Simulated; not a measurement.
# Si2N2, PBE: a self-consistent calculation at fixed positions

Program: an electronic-structure code (development build), plane waves with its own PAW datasets. The cell is a known structure type with other elements put in, at an estimated volume. It was generated, and needn't be a real material.

## Input

Lengths are in Å, energies in eV and positions fractional. Keys for the starting density, mixing and convergence are left out.

```yaml
crystal:
  lattice:
    - [3.094346, 0.0, 0.0]
    - [-1.547173, 2.679784, 0.0]
    - [0.0, 0.0, 4.986162]
  atoms:
    - { symbol: Si, position: [0.33333, 0.66667, 0.0] }
    - { symbol: Si, position: [0.66666, 0.33333, 0.5] }
    - { symbol: "N", position: [0.33333, 0.66667, 0.385] }
    - { symbol: "N", position: [0.66666, 0.33333, 0.885] }
kpoints:
  mp_grid: { grid: [7, 7, 4], shift: [0.0, 0.0, 0.0] }
magnetization:
  spin_polarized: false
scf:
  occupations: { method: fermi_dirac, width: 0.0756 }
  lower_state_search: "off"
hamiltonian:
  pseudopotentials: { kind: paw }
  xc: pbe
basis:
  ecutwfc: 420
```

## Result

- Free energy: -2038.7235 eV per cell, -509.6809 eV per atom (its zero depends on the PAW datasets)
- Energy extrapolated to zero smearing: -2038.7034 eV per cell
- Valence electrons: 18
- k-points at the start of the run: 24
- Spin: not polarised

Electrons near each atom are the smooth valence density's integral over a sphere (radii in Å: Si 1.40, N 1.02). The spheres may overlap, only waves up to 11 Å⁻¹ are summed, and the values aren't ionic charges.

| Atom | Electrons |
|---|---|
| Si 1 | 4.45 |
| Si 2 | 4.45 |
| N 3 | 5.13 |
| N 4 | 5.13 |

Long-wave Fourier components of the smooth valence density, as its integral over the cell times exp(-iG·r), in electrons:

| h k l | d, Å | Re | Im |
|---|---|---|---|
| 0 1 0 | 2.680 | -3.71 | 0.00 |
| 1 0 0 | 2.680 | -3.71 | 0.00 |
| 1 -1 0 | 2.680 | -3.71 | 0.00 |
| 0 0 2 | 2.493 | 1.72 | 5.60 |
| 0 1 1 | 2.361 | 3.09 | -2.86 |
| 0 1 -1 | 2.361 | -3.09 | -2.86 |
| 1 0 1 | 2.361 | -3.09 | 2.86 |
| 1 0 -1 | 2.361 | 3.09 | 2.86 |
| 1 -1 1 | 2.361 | 3.09 | -2.86 |
| 1 -1 -1 | 2.361 | -3.09 | -2.86 |
| 0 1 2 | 1.825 | -0.18 | -1.79 |
| 0 1 -2 | 1.825 | -0.18 | 1.79 |
| 1 0 2 | 1.825 | -0.18 | -1.79 |
| 1 0 -2 | 1.825 | -0.18 | 1.79 |

This state isn't known to be the ground state.
